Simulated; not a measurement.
# Si2HoMo2, r2SCAN: a self-consistent calculation at fixed positions

Program: an electronic-structure code (development build), plane waves with its own PAW datasets. The cell is a known structure type with other elements put in, at an estimated volume. It was generated, and needn't be a real material.

## Input

Lengths are in Å, energies in eV and positions fractional. Keys for the starting density, mixing and convergence are left out.

```yaml
crystal:
  lattice:
    - [0.0, 3.95858, 0.0]
    - [3.95858, 0.0, 0.0]
    - [1.97929, 1.97929, -5.391944]
  atoms:
    - { symbol: Si, position: [0.3861, 0.3861, 0.2278] }
    - { symbol: Si, position: [0.6139, 0.6139, 0.7722] }
    - { symbol: Ho, position: [0.0, 0.0, 0.0] }
    - { symbol: Mo, position: [0.75, 0.25, 0.5] }
    - { symbol: Mo, position: [0.25, 0.75, 0.5] }
kpoints:
  mp_grid: { grid: [5, 5, 4], shift: [0.0, 0.0, 0.0] }
magnetization:
  spin_polarized: false
scf:
  occupations: { method: fermi_dirac }
  lower_state_search: standard
hamiltonian:
  pseudopotentials: { kind: paw }
  xc: r2scan
basis:
  ecutwfc: 500
```

## Result

- Free energy: -22543.4921 eV per cell, -4508.6984 eV per atom (its zero depends on the PAW datasets)
- Energy extrapolated to zero smearing: -22543.2623 eV per cell
- Valence electrons: 57
- k-points at the start of the run: 33
- Spin: not polarised

Electrons near each atom are the smooth valence density's integral over a sphere (radii in Å: Si 1.40, Ho 1.40, Mo 1.40). The spheres may overlap, only waves up to 11 Å⁻¹ are summed, and the values aren't ionic charges.

| Atom | Electrons |
|---|---|
| Si 1 | 3.98 |
| Si 2 | 3.98 |
| Ho 3 | 18.96 |
| Mo 4 | 12.94 |
| Mo 5 | 12.94 |

Long-wave Fourier components of the smooth valence density, as its integral over the cell times exp(-iG·r), in electrons:

| h k l | d, Å | Re | Im |
|---|---|---|---|
| 0 0 1 | 5.392 | -4.36 | 0.00 |
| 0 1 0 | 3.716 | 12.7 | 0.00 |
| 0 1 1 | 3.716 | 12.7 | 0.00 |
| 1 0 0 | 3.716 | 12.7 | 0.00 |
| 1 0 1 | 3.716 | 12.7 | 0.00 |
| 1 1 1 | 2.799 | 0.35 | 0.00 |
| 1 -1 0 | 2.799 | 0.37 | 0.00 |
| 0 0 2 | 2.696 | 24.5 | 0.00 |
| 0 1 2 | 2.661 | 13.3 | 0.00 |
| 0 1 -1 | 2.661 | 13.3 | 0.00 |
| 1 0 2 | 2.661 | 13.3 | 0.00 |
| 1 0 -1 | 2.661 | 13.3 | 0.00 |
| 1 1 0 | 2.484 | 24.1 | 0.00 |
| 1 1 2 | 2.484 | 24.1 | 0.00 |

This state isn't known to be the ground state.
